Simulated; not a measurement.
# Pb2Sb2O4Cl2, LDA: a self-consistent calculation at fixed positions

Program: an electronic-structure code (development build), plane waves with its own PAW datasets. The cell is a crystal's, with a point defect. It was generated, and needn't be a real material.

## Input

Lengths are in Å, energies in eV and positions fractional. Keys for the starting density, mixing and convergence are left out.

```yaml
crystal:
  lattice:
    - [5.514207, 0.005957, -0.040412]
    - [2.750595, -6.121179, -0.046144]
    - [0.039294, -0.02308, -5.48287]
  atoms:
    - { symbol: Pb, position: [0.372219, 0.255042, 0.750832] }
    - { symbol: Pb, position: [0.604734, 0.756075, 0.260818] }
    - { symbol: Sb, position: [0.093108, 0.823707, 0.738171] }
    - { symbol: Sb, position: [0.934721, 0.157587, 0.254978] }
    - { symbol: O, position: [0.219273, 0.009094, 0.005529] }
    - { symbol: Cl, position: [0.765832, 0.999603, 0.509217] }
    - { symbol: O, position: [0.79098, 0.987449, 0.00118] }
    - { symbol: O, position: [0.211612, 0.007343, 0.486552] }
    - { symbol: O, position: [0.734565, 0.52073, 0.746901] }
    - { symbol: Cl, position: [0.238769, 0.493474, 0.245803] }
kpoints:
  mp_grid: { grid: [4, 3, 4], shift: [0.5, 0.5, 0.0] }
magnetization:
  spin_polarized: false
scf:
  occupations: { method: fermi_dirac }
  lower_state_search: "off"
hamiltonian:
  pseudopotentials: { kind: paw }
  xc: lda
total_charge: 1
basis:
  ecutwfc: 420
```

## Result

- Free energy: -40188.1523 eV per cell, -4018.8152 eV per atom (its zero depends on the PAW datasets)
- Energy extrapolated to zero smearing: -40188.0557 eV per cell
- Valence electrons: 95
- k-points at the start of the run: 24
- Spin: not polarised

Electrons near each atom are the smooth valence density's integral over a sphere (radii in Å: Pb 1.40, Sb 1.40, O 0.95, Cl 1.28). The spheres may overlap, only waves up to 11 Å⁻¹ are summed, and the values aren't ionic charges.

| Atom | Electrons |
|---|---|
| Pb 1 | 11.79 |
| Pb 2 | 11.80 |
| Sb 3 | 13.28 |
| Sb 4 | 13.59 |
| O 5 | 5.63 |
| Cl 6 | 6.77 |
| O 7 | 5.60 |
| O 8 | 5.73 |
| O 9 | 5.22 |
| Cl 10 | 6.10 |

Long-wave Fourier components of the smooth valence density, as its integral over the cell times exp(-iG·r), in electrons:

| h k l | d, Å | Re | Im |
|---|---|---|---|
| 0 1 0 | 6.124 | 23.6 | 1.10 |
| 0 0 1 | 5.482 | -1.86 | -0.53 |
| 1 0 0 | 5.032 | 8.96 | -2.96 |
| 1 1 0 | 5.024 | 8.35 | -1.26 |
| 0 1 1 | 4.102 | -0.50 | -3.25 |
| 0 1 -1 | 4.068 | 0.43 | 1.64 |
| 1 1 1 | 3.735 | -15.8 | 1.04 |
| 1 0 1 | 3.725 | 11.6 | -0.83 |
| 1 0 -1 | 3.689 | -11.3 | 1.09 |
| 1 1 -1 | 3.673 | 14.8 | 1.06 |
| 1 -1 0 | 3.285 | 16.4 | -0.29 |
| 1 2 0 | 3.278 | 14.5 | -0.15 |
| 0 2 0 | 3.062 | 0.81 | -1.05 |
| 1 2 1 | 2.833 | -34.7 | 0.49 |

This state isn't known to be the ground state.
